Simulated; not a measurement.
# RhMn3NSe, a composed functional: a self-consistent calculation at fixed positions

Program: an electronic-structure code (development build), plane waves with its own PAW datasets. The cell is a crystal's, with a point defect. It was generated, and needn't be a real material.

## Input

Lengths are in Å, energies in eV and positions fractional. Keys for the starting density, mixing and convergence are left out.

```yaml
crystal:
  lattice:
    - [4.403866, -0.0813, -0.191277]
    - [-0.0813, 4.641219, 0.029121]
    - [-0.191277, 0.029121, 4.485567]
  atoms:
    - { symbol: Rh, position: [0.005509, 0.995541, 0.073258] }
    - { symbol: Mn, position: [0.000822, 0.525277, 0.519194] }
    - { symbol: Mn, position: [0.523516, 0.033842, 0.515677] }
    - { symbol: Mn, position: [0.484201, 0.530587, 0.014311] }
    - { symbol: "N", position: [0.489854, 0.511643, 0.484381] }
    - { symbol: Se, position: [0.971093, 0.951263, 0.533247] }
kpoints:
  mp_grid: { grid: [4, 4, 4], shift: [0.5, 0.0, 0.0] }
magnetization:
  spin_polarized: false
scf:
  occupations: { method: fermi_dirac, width: 0.0179 }
  lower_state_search: "off"
hamiltonian:
  pseudopotentials: { kind: paw }
  xc: { exchange: rpw86, correlation: none }
basis:
  ecutwfc: 420
```

## Result

- Free energy: -23888.6416 eV per cell, -3981.4403 eV per atom (its zero depends on the PAW datasets)
- Energy extrapolated to zero smearing: -23888.6314 eV per cell
- Valence electrons: 83
- k-points at the start of the run: 32
- Spin: not polarised

Electrons near each atom are the smooth valence density's integral over a sphere (radii in Å: Rh 1.40, Mn 1.40, N 1.02, Se 1.40). The spheres may overlap, only waves up to 11 Å⁻¹ are summed, and the values aren't ionic charges.

| Atom | Electrons |
|---|---|
| Rh 1 | 16.46 |
| Mn 2 | 14.88 |
| Mn 3 | 14.82 |
| Mn 4 | 14.04 |
| N 5 | 4.70 |
| Se 6 | 16.66 |

Long-wave Fourier components of the smooth valence density, as its integral over the cell times exp(-iG·r), in electrons:

| h k l | d, Å | Re | Im |
|---|---|---|---|
| 0 1 0 | 4.639 | 9.80 | 6.49 |
| 0 0 1 | 4.473 | -17.2 | -2.19 |
| 1 0 0 | 4.390 | 10.0 | 2.19 |
| 1 0 -1 | 3.276 | -7.20 | -3.62 |
| 1 -1 0 | 3.246 | 14.9 | -0.92 |
| 0 1 1 | 3.237 | -7.75 | -2.51 |
| 0 1 -1 | 3.203 | -7.04 | 1.03 |
| 1 1 0 | 3.134 | 14.4 | 9.83 |
| 1 0 1 | 3.007 | -8.74 | -5.66 |
| 1 -1 -1 | 2.720 | 23.8 | 10.7 |
| 1 1 -1 | 2.634 | 26.2 | -4.90 |
| 1 -1 1 | 2.543 | 23.6 | -0.26 |
| 1 1 1 | 2.504 | 22.0 | -15.5 |
| 0 2 0 | 2.319 | 42.2 | -4.31 |

This state isn't known to be the ground state.
